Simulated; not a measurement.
# Y2Ir4, HSE06: a self-consistent calculation at fixed positions

Program: an electronic-structure code (development build), plane waves with its own PAW datasets. The cell is a known structure type with other elements put in, at an estimated volume. It was generated, and needn't be a real material.

## Input

Lengths are in Å, energies in eV and positions fractional. Keys for the starting density, mixing and convergence are left out.

```yaml
crystal:
  lattice:
    - [0.0, 3.856631, 3.856631]
    - [3.856631, 0.0, 3.856631]
    - [3.856631, 3.856631, 0.0]
  atoms:
    - { symbol: "Y", position: [0.0, 0.0, 0.0] }
    - { symbol: "Y", position: [0.25, 0.25, 0.25] }
    - { symbol: Ir, position: [0.625, 0.625, 0.625] }
    - { symbol: Ir, position: [0.125, 0.625, 0.625] }
    - { symbol: Ir, position: [0.625, 0.625, 0.125] }
    - { symbol: Ir, position: [0.625, 0.125, 0.625] }
kpoints:
  mp_grid: { grid: [2, 2, 2], shift: [0, 0, 0] }
magnetization:
  spin_polarized: false
scf:
  occupations: { method: fermi_dirac }
hamiltonian:
  pseudopotentials: { kind: paw }
  xc: hse06
basis:
  ecutwfc: 420
```

## Result

The hybrid ran on the mesh above. Its free energy and density were then corrected to a 4×4×4 mesh, by adding the change that a PBE run showed between the two meshes.

- Free energy: -55454.9664 eV per cell, -9242.4944 eV per atom (its zero depends on the PAW datasets)
- Valence electrons: 90
- k-points at the start of the run: 3
- Spin: not polarised

Electrons near each atom are the smooth valence density's integral over a sphere (radii in Å: Y 1.40, Ir 1.40). The spheres may overlap, only waves up to 11 Å⁻¹ are summed, and the values aren't ionic charges.

| Atom | Electrons |
|---|---|
| Y 1 | 8.81 |
| Y 2 | 8.81 |
| Ir 3 | 16.02 |
| Ir 4 | 16.02 |
| Ir 5 | 16.02 |
| Ir 6 | 16.02 |

Long-wave Fourier components of the smooth valence density, as its integral over the cell times exp(-iG·r), in electrons:

| h k l | d, Å | Re | Im |
|---|---|---|---|
| 0 0 1 | 4.453 | -11.3 | 11.3 |
| 0 1 0 | 4.453 | -11.3 | 11.3 |
| 1 0 0 | 4.453 | -11.3 | 11.3 |
| 1 1 1 | 4.453 | -11.3 | -11.3 |
| 0 1 -1 | 2.727 | 9.08 | 0.00 |
| 1 0 -1 | 2.727 | 9.08 | 0.00 |
| 1 1 2 | 2.727 | 9.08 | 0.00 |
| 1 2 1 | 2.727 | 9.08 | 0.00 |
| 1 -1 0 | 2.727 | 9.08 | 0.00 |
| 2 1 1 | 2.727 | 9.08 | 0.00 |
| 0 1 2 | 2.326 | 14.0 | 14.0 |
| 0 2 1 | 2.326 | 14.0 | 14.0 |
| 1 0 2 | 2.326 | 14.0 | 14.0 |
| 1 1 -1 | 2.326 | 14.0 | -14.0 |

This state isn't known to be the ground state.
